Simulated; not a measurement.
# YbBi2Mg2, PBE: a self-consistent calculation at fixed positions

Program: an electronic-structure code (development build), plane waves with its own PAW datasets. The cell matches entry 4326720 of the Crystallography Open Database, at 1.007 times its volume per atom.

## Input

Lengths are in Å, energies in eV and positions fractional. Keys for the starting density, mixing and convergence are left out.

```yaml
crystal:
  lattice:
    - [2.368307, 4.102026, 0.0]
    - [-2.368307, 4.102026, 0.0]
    - [0.0, 0.0, 7.662796]
  atoms:
    - { symbol: Yb, position: [0.0, 0.0, 0.0] }
    - { symbol: Bi, position: [0.6667, 0.6666, 0.24119] }
    - { symbol: Bi, position: [0.3333, 0.3334, 0.75881] }
    - { symbol: Mg, position: [0.6667, 0.6666, 0.6308] }
    - { symbol: Mg, position: [0.3333, 0.3334, 0.3692] }
kpoints:
  mp_grid: { grid: [5, 5, 3], shift: [0.0, 0.0, 0.5] }
magnetization:
  spin_polarized: false
scf:
  occupations: { method: fermi_dirac }
  lower_state_search: "off"
hamiltonian:
  pseudopotentials: { kind: paw }
  xc: pbe
basis:
  ecutwfc: 420
```

## Result

- Free energy: -42438.1997 eV per cell, -8487.6399 eV per atom (its zero depends on the PAW datasets)
- Energy extrapolated to zero smearing: -42438.1605 eV per cell
- Valence electrons: 74
- k-points at the start of the run: 24
- Spin: not polarised

Electrons near each atom are the smooth valence density's integral over a sphere (radii in Å: Yb 1.40, Bi 1.40, Mg 1.40). The spheres may overlap, only waves up to 11 Å⁻¹ are summed, and the values aren't ionic charges.

| Atom | Electrons |
|---|---|
| Yb 1 | 21.99 |
| Bi 2 | 13.05 |
| Bi 3 | 13.05 |
| Mg 4 | 8.87 |
| Mg 5 | 8.87 |

Long-wave Fourier components of the smooth valence density, as its integral over the cell times exp(-iG·r), in electrons:

| h k l | d, Å | Re | Im |
|---|---|---|---|
| 0 0 1 | 7.663 | 11.1 | 0.00 |
| 0 1 0 | 4.102 | 0.62 | 0.00 |
| 1 0 0 | 4.102 | 0.64 | 0.00 |
| 1 1 0 | 4.102 | 0.64 | 0.00 |
| 0 0 2 | 3.831 | -2.38 | 0.00 |
| 0 1 1 | 3.616 | 29.5 | 0.00 |
| 0 1 -1 | 3.616 | 16.0 | 0.00 |
| 1 0 1 | 3.616 | 29.5 | 0.00 |
| 1 0 -1 | 3.616 | 16.0 | 0.00 |
| 1 1 1 | 3.616 | 16.0 | 0.00 |
| 1 1 -1 | 3.616 | 29.5 | 0.00 |
| 0 1 2 | 2.800 | 36.7 | 0.00 |
| 0 1 -2 | 2.800 | 10.4 | 0.00 |
| 1 0 2 | 2.800 | 36.7 | 0.00 |

This state isn't known to be the ground state.
